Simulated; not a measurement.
# Ti2Cd2O8, r2SCAN: a self-consistent calculation at fixed positions

Program: an electronic-structure code (development build), plane waves with its own PAW datasets. The cell is a known structure type with other elements put in, at an estimated volume. It was generated, and needn't be a real material.

## Input

Lengths are in Å, energies in eV and positions fractional. Keys for the starting density, mixing and convergence are left out.

```yaml
crystal:
  lattice:
    - [5.05891969, 0.0, 0.0]
    - [-0.13112295, 5.10958007, 0.0]
    - [0.0, 0.0, 5.90542904]
  atoms:
    - { symbol: Ti, position: [0.0, 0.25, 0.1784] }
    - { symbol: Ti, position: [0.0, 0.75, 0.8216] }
    - { symbol: Cd, position: [0.5, 0.75, 0.302] }
    - { symbol: Cd, position: [0.5, 0.25, 0.698] }
    - { symbol: O, position: [0.189, 0.454, 0.901] }
    - { symbol: O, position: [0.811, 0.046, 0.901] }
    - { symbol: O, position: [0.811, 0.546, 0.099] }
    - { symbol: O, position: [0.189, 0.954, 0.099] }
    - { symbol: O, position: [0.25, 0.393, 0.36] }
    - { symbol: O, position: [0.75, 0.107, 0.36] }
    - { symbol: O, position: [0.75, 0.607, 0.64] }
    - { symbol: O, position: [0.25, 0.893, 0.64] }
kpoints:
  mp_grid: { grid: [4, 4, 3], shift: [0.5, 0.0, 0.5] }
magnetization:
  spin_polarized: false
scf:
  occupations: { method: fermi_dirac, width: 0.0152 }
  lower_state_search: "off"
hamiltonian:
  pseudopotentials: { kind: paw }
  xc: r2scan
basis:
  ecutwfc: 500
```

## Result

- Free energy: -26092.2409 eV per cell, -2174.3534 eV per atom (its zero depends on the PAW datasets)
- Energy extrapolated to zero smearing: -26092.2347 eV per cell
- Valence electrons: 112
- k-points at the start of the run: 16
- Spin: not polarised

Electrons near each atom are the smooth valence density's integral over a sphere (radii in Å: Ti 1.40, Cd 1.40, O 0.95). The spheres may overlap, only waves up to 11 Å⁻¹ are summed, and the values aren't ionic charges.

| Atom | Electrons |
|---|---|
| Ti 1 | 12.49 |
| Ti 2 | 12.49 |
| Cd 3 | 18.59 |
| Cd 4 | 18.59 |
| O 5 | 5.62 |
| O 6 | 5.62 |
| O 7 | 5.62 |
| O 8 | 5.62 |
| O 9 | 5.61 |
| O 10 | 5.61 |
| O 11 | 5.61 |
| O 12 | 5.61 |

Long-wave Fourier components of the smooth valence density, as its integral over the cell times exp(-iG·r), in electrons:

| h k l | d, Å | Re | Im |
|---|---|---|---|
| 0 0 1 | 5.905 | 1.35 | 0.00 |
| 1 0 0 | 5.057 | -6.51 | 0.00 |
| 0 1 1 | 3.864 | 7.49 | 0.00 |
| 0 1 -1 | 3.864 | -7.49 | 0.00 |
| 1 0 1 | 3.841 | 23.2 | 0.00 |
| 1 0 -1 | 3.841 | 23.2 | 0.00 |
| 1 -1 1 | 3.099 | 39.5 | 0.00 |
| 1 -1 -1 | 3.099 | -39.5 | 0.00 |
| 1 1 1 | 3.042 | -35.9 | 0.00 |
| 1 1 -1 | 3.042 | 35.9 | 0.00 |
| 0 0 2 | 2.953 | -27.6 | 0.00 |
| 0 1 2 | 2.557 | -10.5 | 0.00 |
| 0 1 -2 | 2.557 | 10.5 | 0.00 |
| 0 2 0 | 2.555 | -19.7 | 0.00 |

This state isn't known to be the ground state.
